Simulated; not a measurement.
# SnNdAu, LDA: a self-consistent calculation at fixed positions

Program: an electronic-structure code (development build), plane waves with its own PAW datasets. The cell is a known structure type with other elements put in, then strained and with its atoms displaced. It was generated, and needn't be a real material.

## Input

Lengths are in Å, energies in eV and positions fractional. Keys for the starting density, mixing and convergence are left out.

```yaml
crystal:
  lattice:
    - [-0.0059, 3.316406, 3.252726]
    - [3.346018, -0.085373, 3.332199]
    - [3.278335, 3.328196, -0.01769]
  atoms:
    - { symbol: Sn, position: [0.044501, 0.002428, 0.9392] }
    - { symbol: Nd, position: [0.45776, 0.523633, 0.572107] }
    - { symbol: Au, position: [0.297679, 0.21171, 0.245251] }
kpoints:
  mp_grid: { grid: [5, 5, 5], shift: [0.0, 0.0, 0.5] }
magnetization:
  spin_polarized: false
scf:
  occupations: { method: fermi_dirac }
  lower_state_search: "off"
hamiltonian:
  pseudopotentials: { kind: paw }
  xc: lda
basis:
  ecutwfc: 420
```

## Result

- Free energy: -25888.4205 eV per cell, -8629.4735 eV per atom (its zero depends on the PAW datasets)
- Energy extrapolated to zero smearing: -25888.1252 eV per cell
- Valence electrons: 47
- k-points at the start of the run: 63
- Spin: not polarised

Electrons near each atom are the smooth valence density's integral over a sphere (radii in Å: Sn 1.40, Nd 1.40, Au 1.40). The spheres may overlap, only waves up to 11 Å⁻¹ are summed, and the values aren't ionic charges.

| Atom | Electrons |
|---|---|
| Sn 1 | 12.46 |
| Nd 2 | 11.76 |
| Au 3 | 18.14 |

Long-wave Fourier components of the smooth valence density, as its integral over the cell times exp(-iG·r), in electrons:

| h k l | d, Å | Re | Im |
|---|---|---|---|
| 0 1 0 | 3.931 | 4.77 | -12.6 |
| 0 0 1 | 3.826 | 1.95 | -6.57 |
| 1 0 0 | 3.807 | -2.90 | -18.3 |
| 1 1 1 | 3.800 | 2.14 | 17.6 |
| 1 0 1 | 3.363 | 3.92 | 2.92 |
| 0 1 1 | 3.314 | 2.06 | -4.37 |
| 1 1 0 | 3.300 | 3.10 | -0.95 |
| 0 1 -1 | 2.390 | 19.3 | 0.80 |
| 1 -1 0 | 2.387 | 18.2 | -4.51 |
| 1 2 1 | 2.360 | 19.1 | 0.24 |
| 1 1 2 | 2.336 | 17.6 | -0.28 |
| 2 1 1 | 2.322 | 18.9 | -4.35 |
| 1 0 -1 | 2.317 | 16.5 | -3.79 |
| 1 -1 1 | 2.054 | -1.61 | -5.57 |

This state isn't known to be the ground state.
